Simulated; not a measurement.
# O4Zr2, r2SCAN: a self-consistent calculation at fixed positions

Program: an electronic-structure code (development build), plane waves with its own PAW datasets. The cell matches entry 1525705 of the Crystallography Open Database, at 1.000 times its volume per atom.

## Input

Lengths are in Å, energies in eV and positions fractional. Keys for the starting density, mixing and convergence are left out.

```yaml
crystal:
  lattice:
    - [3.5781, 0.0, 0.0]
    - [0.0, 3.5781, 0.0]
    - [0.0, 0.0, 5.1623]
  atoms:
    - { symbol: O, position: [0.0, 0.5, 0.0484] }
    - { symbol: O, position: [0.0, 0.5, 0.5484] }
    - { symbol: O, position: [0.5, 0.0, 0.4516] }
    - { symbol: O, position: [0.5, 0.0, 0.9516] }
    - { symbol: Zr, position: [0.0, 0.0, 0.0] }
    - { symbol: Zr, position: [0.5, 0.5, 0.5] }
kpoints:
  mp_grid: { grid: [5, 5, 4], shift: [0.0, 0.0, 0.5] }
magnetization:
  spin_polarized: false
scf:
  occupations: { method: methfessel_paxton, width: 0.017 }
  lower_state_search: "off"
hamiltonian:
  pseudopotentials: { kind: paw }
  xc: r2scan
basis:
  ecutwfc: 500
```

## Result

- Free energy: -10666.0950 eV per cell, -1777.6825 eV per atom (its zero depends on the PAW datasets)
- Energy extrapolated to zero smearing: -10666.0950 eV per cell
- Valence electrons: 48
- k-points at the start of the run: 12
- Spin: not polarised

Electrons near each atom are the smooth valence density's integral over a sphere (radii in Å: O 0.95, Zr 1.40). The spheres may overlap, only waves up to 11 Å⁻¹ are summed, and the values aren't ionic charges.

| Atom | Electrons |
|---|---|
| O 1 | 6.06 |
| O 2 | 6.06 |
| O 3 | 6.06 |
| O 4 | 6.06 |
| Zr 5 | 11.99 |
| Zr 6 | 11.99 |

Long-wave Fourier components of the smooth valence density, as its integral over the cell times exp(-iG·r), in electrons:

| h k l | d, Å | Re | Im |
|---|---|---|---|
| 0 1 1 | 2.941 | 11.6 | 0.00 |
| 0 1 -1 | 2.941 | 11.6 | 0.00 |
| 1 0 1 | 2.941 | 11.6 | 0.00 |
| 1 0 -1 | 2.941 | 11.6 | 0.00 |
| 0 0 2 | 2.581 | 23.9 | 0.00 |
| 1 1 0 | 2.530 | -6.77 | 0.00 |
| 1 -1 0 | 2.530 | -6.77 | 0.00 |
| 0 1 2 | 2.093 | 0.00 | 7.61 |
| 0 1 -2 | 2.093 | 0.00 | -7.61 |
| 1 0 2 | 2.093 | 0.00 | -7.61 |
| 1 0 -2 | 2.093 | 0.00 | 7.61 |
| 1 1 2 | 1.807 | -3.53 | 0.00 |
| 1 1 -2 | 1.807 | -3.53 | 0.00 |
| 1 -1 2 | 1.807 | -3.53 | 0.00 |

This state isn't known to be the ground state.
